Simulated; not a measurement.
# Mg4Gd4, r2SCAN: a self-consistent calculation at fixed positions

Program: an electronic-structure code (development build), plane waves with its own PAW datasets. The cell is disordered. It was generated, and needn't be a real material.

## Input

Lengths are in Å, energies in eV and positions fractional. Keys for the starting density, mixing and convergence are left out.

```yaml
crystal:
  lattice:
    - [6.387496, 0.803698, 0.874765]
    - [-0.084641, 6.842467, 0.801892]
    - [1.193135, 0.734511, 6.078794]
  atoms:
    - { symbol: Mg, position: [0.361583, 0.116901, 0.18192] }
    - { symbol: Mg, position: [0.625614, 0.738446, 0.468519] }
    - { symbol: Mg, position: [0.92877, 0.010066, 0.440239] }
    - { symbol: Mg, position: [0.713575, 0.856932, 0.979515] }
    - { symbol: Gd, position: [0.750017, 0.327936, 0.767206] }
    - { symbol: Gd, position: [0.224577, 0.90484, 0.850683] }
    - { symbol: Gd, position: [0.313227, 0.39731, 0.53719] }
    - { symbol: Gd, position: [0.968505, 0.45862, 0.158013] }
kpoints:
  mp_grid: { grid: [3, 3, 3], shift: [0.0, 0.0, 0.5] }
magnetization:
  spin_polarized: false
scf:
  occupations: { method: gaussian, width: 0.0813 }
  lower_state_search: standard
hamiltonian:
  pseudopotentials: { kind: paw }
  xc: r2scan
basis:
  ecutwfc: 500
```

## Result

- Free energy: -45056.0119 eV per cell, -5632.0015 eV per atom (its zero depends on the PAW datasets)
- Energy extrapolated to zero smearing: -45055.9957 eV per cell
- Valence electrons: 112
- k-points at the start of the run: 14
- Spin: not polarised

Electrons near each atom are the smooth valence density's integral over a sphere (radii in Å: Mg 1.40, Gd 1.40). The spheres may overlap, only waves up to 11 Å⁻¹ are summed, and the values aren't ionic charges.

| Atom | Electrons |
|---|---|
| Mg 1 | 8.96 |
| Mg 2 | 8.96 |
| Mg 3 | 8.87 |
| Mg 4 | 8.94 |
| Gd 5 | 15.87 |
| Gd 6 | 15.82 |
| Gd 7 | 15.82 |
| Gd 8 | 15.87 |

Long-wave Fourier components of the smooth valence density, as its integral over the cell times exp(-iG·r), in electrons:

| h k l | d, Å | Re | Im |
|---|---|---|---|
| 0 1 0 | 6.698 | -1.31 | -9.07 |
| 1 0 0 | 6.115 | 5.52 | 1.22 |
| 0 0 1 | 5.763 | -0.35 | 6.13 |
| 1 0 1 | 5.068 | 7.08 | -4.44 |
| 0 1 1 | 4.874 | 10.7 | 9.68 |
| 1 1 0 | 4.645 | -7.64 | -10.0 |
| 1 1 1 | 4.553 | -4.61 | 17.5 |
| 1 -1 0 | 4.398 | -0.51 | -3.31 |
| 0 1 -1 | 3.994 | 9.26 | 2.37 |
| 1 -1 1 | 3.671 | -19.8 | -23.8 |
| 1 0 -1 | 3.657 | 9.05 | 9.56 |
| 0 2 0 | 3.349 | 9.98 | 34.5 |
| 1 -1 -1 | 3.344 | -34.2 | -12.0 |
| 0 2 1 | 3.183 | -20.1 | -6.48 |

This state isn't known to be the ground state.
